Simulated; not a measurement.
# Mn2O4, PBE: a self-consistent calculation at fixed positions

Program: an electronic-structure code (development build), plane waves with its own PAW datasets. The cell is a known structure type with other elements put in, at an estimated volume. It was generated, and needn't be a real material.

## Input

Lengths are in Å, energies in eV and positions fractional. Keys for the starting density, mixing and convergence are left out.

```yaml
crystal:
  lattice:
    - [4.37498504, 0.0, 0.0]
    - [0.0, 4.37498504, 0.0]
    - [0.0, 0.0, 2.87590375]
  atoms:
    - { symbol: Mn, position: [0.0, 0.0, 0.0], spin: 4.5 }
    - { symbol: Mn, position: [0.5, 0.5, 0.5], spin: 4.5 }
    - { symbol: O, position: [0.304, 0.304, 0.0] }
    - { symbol: O, position: [0.696, 0.696, 0.0] }
    - { symbol: O, position: [0.804, 0.196, 0.5] }
    - { symbol: O, position: [0.196, 0.804, 0.5] }
kpoints:
  mp_grid: { grid: [4, 4, 6], shift: [0.0, 0.0, 0.0] }
magnetization:
  spin_polarized: true
scf:
  occupations: { method: fermi_dirac, width: 0.0561 }
hamiltonian:
  pseudopotentials: { kind: paw }
  xc: pbe
basis:
  ecutwfc: 420
```

## Result

- Free energy: -10067.6227 eV per cell, -1677.9371 eV per atom (its zero depends on the PAW datasets)
- Energy extrapolated to zero smearing: -10067.6174 eV per cell
- Valence electrons: 54
- k-points at the start of the run: 52 (the crystal's symmetry wasn't imposed)
- Spin: collinear
- Total spin moment of the cell: about 0.0 μB

Electrons near each atom are the smooth valence density's integral over a sphere (radii in Å: Mn 1.40, O 0.95). The spheres may overlap, only waves up to 11 Å⁻¹ are summed, and the values aren't ionic charges. The spin moments are the program's own, from other spheres that don't overlap.

| Atom | Electrons | Spin moment, μB |
|---|---|---|
| Mn 1 | 16.01 | -2.21 |
| Mn 2 | 16.01 | 2.21 |
| O 3 | 5.74 | 0.04 |
| O 4 | 5.74 | 0.04 |
| O 5 | 5.74 | -0.04 |
| O 6 | 5.74 | -0.04 |

Long-wave Fourier components of the smooth valence density, as its integral over the cell times exp(-iG·r), in electrons:

| h k l | d, Å | Re | Im |
|---|---|---|---|
| 1 1 0 | 3.094 | 22.6 | 0.00 |
| 1 -1 0 | 3.094 | 22.6 | 0.00 |
| 0 1 1 | 2.403 | 12.6 | 0.00 |
| 0 1 -1 | 2.403 | 12.6 | 0.00 |
| 1 0 1 | 2.403 | 12.6 | 0.00 |
| 1 0 -1 | 2.403 | 12.6 | 0.00 |
| 0 2 0 | 2.188 | 5.78 | 0.00 |
| 2 0 0 | 2.188 | 5.78 | 0.00 |
| 1 1 1 | 2.106 | -11.5 | 0.00 |
| 1 1 -1 | 2.106 | -11.5 | 0.00 |
| 1 -1 1 | 2.106 | 11.5 | 0.00 |
| 1 -1 -1 | 2.106 | 11.5 | 0.00 |
| 1 2 0 | 1.957 | 6.95 | 0.00 |
| 1 -2 0 | 1.957 | -6.95 | 0.00 |

This state isn't known to be the ground state.
